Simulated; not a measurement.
# Cu4Tm2ZnCd, PBE: a self-consistent calculation at fixed positions

Program: an electronic-structure code (development build), plane waves with its own PAW datasets. The cell is a crystal's, with a point defect. It was generated, and needn't be a real material.

## Input

Lengths are in Å, energies in eV and positions fractional. Keys for the starting density, mixing and convergence are left out.

```yaml
crystal:
  lattice:
    - [-3.192389, 6.438617, 3.228229]
    - [3.196568, 0.010317, 3.211775]
    - [3.202145, 3.221817, 0.004739]
  atoms:
    - { symbol: Cu, position: [0.122278, 0.365793, 0.273219] }
    - { symbol: Cu, position: [0.614678, 0.87501, 0.257041] }
    - { symbol: Cu, position: [0.378883, 0.191151, 0.687719] }
    - { symbol: Cu, position: [0.856533, 0.592167, 0.756961] }
    - { symbol: Tm, position: [0.250416, 0.745973, 0.501784] }
    - { symbol: Tm, position: [0.730067, 0.226624, 0.455143] }
    - { symbol: Zn, position: [0.006834, 0.01941, 0.987888] }
    - { symbol: Cd, position: [0.479253, 0.500662, 0.023418] }
kpoints:
  mp_grid: { grid: [3, 5, 5], shift: [0.0, 0.0, 0.0] }
magnetization:
  spin_polarized: false
scf:
  occupations: { method: fermi_dirac }
  lower_state_search: "off"
hamiltonian:
  pseudopotentials: { kind: paw }
  xc: pbe
basis:
  ecutwfc: 420
```

## Result

- Free energy: -63896.8662 eV per cell, -7987.1083 eV per atom (its zero depends on the PAW datasets)
- Energy extrapolated to zero smearing: -63896.4815 eV per cell
- Valence electrons: 154
- k-points at the start of the run: 38
- Spin: not polarised

Electrons near each atom are the smooth valence density's integral over a sphere (radii in Å: Cu 1.40, Tm 1.40, Zn 1.40, Cd 1.40). The spheres may overlap, only waves up to 11 Å⁻¹ are summed, and the values aren't ionic charges.

| Atom | Electrons |
|---|---|
| Cu 1 | 18.49 |
| Cu 2 | 18.61 |
| Cu 3 | 18.70 |
| Cu 4 | 18.49 |
| Tm 5 | 21.08 |
| Tm 6 | 21.09 |
| Zn 7 | 11.20 |
| Cd 8 | 19.04 |

Long-wave Fourier components of the smooth valence density, as its integral over the cell times exp(-iG·r), in electrons:

| h k l | d, Å | Re | Im |
|---|---|---|---|
| 1 0 0 | 7.420 | -12.4 | -1.98 |
| 1 0 1 | 3.877 | 2.30 | 7.83 |
| 0 1 0 | 3.868 | -10.9 | -7.75 |
| 0 1 1 | 3.864 | -10.2 | -1.23 |
| 1 1 1 | 3.713 | -3.57 | -10.0 |
| 2 0 0 | 3.710 | -10.8 | -1.45 |
| 0 0 1 | 3.706 | -18.4 | -7.25 |
| 1 -1 0 | 3.697 | -6.46 | 4.87 |
| 2 0 1 | 3.218 | -5.56 | 2.10 |
| 1 1 0 | 3.213 | -3.03 | 4.66 |
| 1 -1 -1 | 3.198 | -5.63 | -3.75 |
| 2 1 1 | 2.956 | 10.1 | 4.97 |
| 1 0 -1 | 2.943 | -1.11 | 1.05 |
| 2 -1 0 | 2.938 | -3.43 | -8.67 |

This state isn't known to be the ground state.
